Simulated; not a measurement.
# Si2La2Ru2, PBE: a self-consistent calculation at fixed positions

Program: an electronic-structure code (development build), plane waves with its own PAW datasets. The cell is disordered. It was generated, and needn't be a real material.

## Input

Lengths are in Å, energies in eV and positions fractional. Keys for the starting density, mixing and convergence are left out.

```yaml
crystal:
  lattice:
    - [5.302235, -0.862268, 0.576087]
    - [1.383168, 5.238398, -0.012905]
    - [0.018589, -0.11595, 4.897752]
  atoms:
    - { symbol: Si, position: [0.055672, 0.148075, 0.441271] }
    - { symbol: Si, position: [0.650752, 0.446045, 0.166743] }
    - { symbol: La, position: [0.173267, 0.369329, 0.935797] }
    - { symbol: La, position: [0.747283, 0.932107, 0.986366] }
    - { symbol: Ru, position: [0.056088, 0.696963, 0.456372] }
    - { symbol: Ru, position: [0.69044, 0.425795, 0.659623] }
kpoints:
  mp_grid: { grid: [4, 4, 4], shift: [0.0, 0.5, 0.5] }
magnetization:
  spin_polarized: false
scf:
  occupations: { method: fermi_dirac, width: 0.085 }
  lower_state_search: "off"
hamiltonian:
  pseudopotentials: { kind: paw }
  xc: pbe
basis:
  ecutwfc: 420
```

## Result

- Free energy: -25528.7553 eV per cell, -4254.7926 eV per atom (its zero depends on the PAW datasets)
- Energy extrapolated to zero smearing: -25528.6828 eV per cell
- Valence electrons: 62
- k-points at the start of the run: 32
- Spin: not polarised

Electrons near each atom are the smooth valence density's integral over a sphere (radii in Å: Si 1.40, La 1.40, Ru 1.40). The spheres may overlap, only waves up to 11 Å⁻¹ are summed, and the values aren't ionic charges.

| Atom | Electrons |
|---|---|
| Si 1 | 3.44 |
| Si 2 | 3.49 |
| La 3 | 8.45 |
| La 4 | 8.31 |
| Ru 5 | 14.99 |
| Ru 6 | 15.22 |

Long-wave Fourier components of the smooth valence density, as its integral over the cell times exp(-iG·r), in electrons:

| h k l | d, Å | Re | Im |
|---|---|---|---|
| 0 1 0 | 5.389 | -15.8 | 1.14 |
| 1 0 0 | 5.341 | 12.2 | 10.1 |
| 0 0 1 | 4.864 | -7.00 | 7.86 |
| 1 1 0 | 3.998 | 3.03 | 7.94 |
| 1 0 1 | 3.826 | -15.7 | -4.73 |
| 0 1 -1 | 3.677 | 1.00 | -0.48 |
| 1 -1 0 | 3.618 | -2.37 | -10.7 |
| 0 1 1 | 3.549 | 15.8 | -15.3 |
| 1 0 -1 | 3.403 | 0.13 | 5.10 |
| 1 1 1 | 3.185 | -3.13 | 3.15 |
| 1 -1 1 | 3.058 | 12.2 | 19.7 |
| 1 1 -1 | 3.000 | -15.5 | -4.16 |
| 1 -1 -1 | 2.769 | 4.21 | 15.9 |
| 0 2 0 | 2.695 | 0.41 | 7.18 |

This state isn't known to be the ground state.
